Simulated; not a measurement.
# Ag2F6Rb2, a composed functional: a self-consistent calculation at fixed positions

Program: an electronic-structure code (development build), plane waves with its own PAW datasets. The cell is disordered. It was generated, and needn't be a real material.

## Input

Lengths are in Å, energies in eV and positions fractional. Keys for the starting density, mixing and convergence are left out.

```yaml
crystal:
  lattice:
    - [6.466344, 0.284729, 0.67002]
    - [1.071058, 5.352777, 0.063621]
    - [-0.158748, -1.279277, 5.063688]
  atoms:
    - { symbol: Ag, position: [0.974722, 0.741093, 0.662348] }
    - { symbol: Ag, position: [0.769384, 0.134671, 0.462954] }
    - { symbol: F, position: [0.442431, 0.339399, 0.416312] }
    - { symbol: F, position: [0.30996, 0.664287, 0.045556] }
    - { symbol: Rb, position: [0.757874, 0.546024, 0.117652] }
    - { symbol: Rb, position: [0.406416, 0.096157, 0.910625] }
    - { symbol: F, position: [0.206397, 0.354145, 0.575014] }
    - { symbol: F, position: [0.274474, 0.612001, 0.381223] }
    - { symbol: F, position: [0.474679, 0.000105, 0.382046] }
    - { symbol: F, position: [0.023428, 0.15554, 0.727443] }
kpoints:
  mp_grid: { grid: [3, 4, 4], shift: [0.0, 0.0, 0.0] }
magnetization:
  spin_polarized: false
scf:
  occupations: { method: tetrahedron }
  lower_state_search: "off"
hamiltonian:
  pseudopotentials: { kind: paw }
  xc: { exchange: r2scan, correlation: pbe }
basis:
  ecutwfc: 500
```

## Result

- Free energy: -26610.1095 eV per cell, -2661.0110 eV per atom (its zero depends on the PAW datasets)
- Valence electrons: 98
- k-points at the start of the run: 26
- Spin: not polarised

Electrons near each atom are the smooth valence density's integral over a sphere (radii in Å: Ag 1.40, F 0.96, Rb 1.40). The spheres may overlap, only waves up to 11 Å⁻¹ are summed, and the values aren't ionic charges.

| Atom | Electrons |
|---|---|
| Ag 1 | 17.95 |
| Ag 2 | 17.98 |
| F 3 | 6.67 |
| F 4 | 6.63 |
| Rb 5 | 7.49 |
| Rb 6 | 7.51 |
| F 7 | 6.70 |
| F 8 | 6.60 |
| F 9 | 6.69 |
| F 10 | 6.68 |

Long-wave Fourier components of the smooth valence density, as the integral over the cell of the density times exp(-iG·r), in electrons:

| h k l | d, Å | Re | Im |
|---|---|---|---|
| 1 0 0 | 6.271 | 5.34 | -1.06 |
| 0 1 0 | 5.123 | 3.58 | -3.96 |
| 0 0 1 | 5.041 | -29.3 | 4.79 |
| 1 1 0 | 4.598 | 4.18 | 25.3 |
| 1 0 1 | 4.186 | -4.83 | 17.3 |
| 0 1 -1 | 4.168 | -4.42 | 6.93 |
| 1 0 -1 | 3.715 | -10.0 | -31.1 |
| 1 1 -1 | 3.664 | -1.15 | -17.8 |
| 1 -1 0 | 3.541 | -8.93 | 1.43 |
| 1 -1 1 | 3.306 | 11.7 | 1.54 |
| 0 1 1 | 3.206 | -10.1 | 17.4 |
| 1 1 1 | 3.181 | -7.40 | -31.4 |
| 2 0 0 | 3.136 | -2.23 | 18.2 |
| 2 1 0 | 3.052 | 6.80 | 10.5 |

This state isn't known to be the ground state.
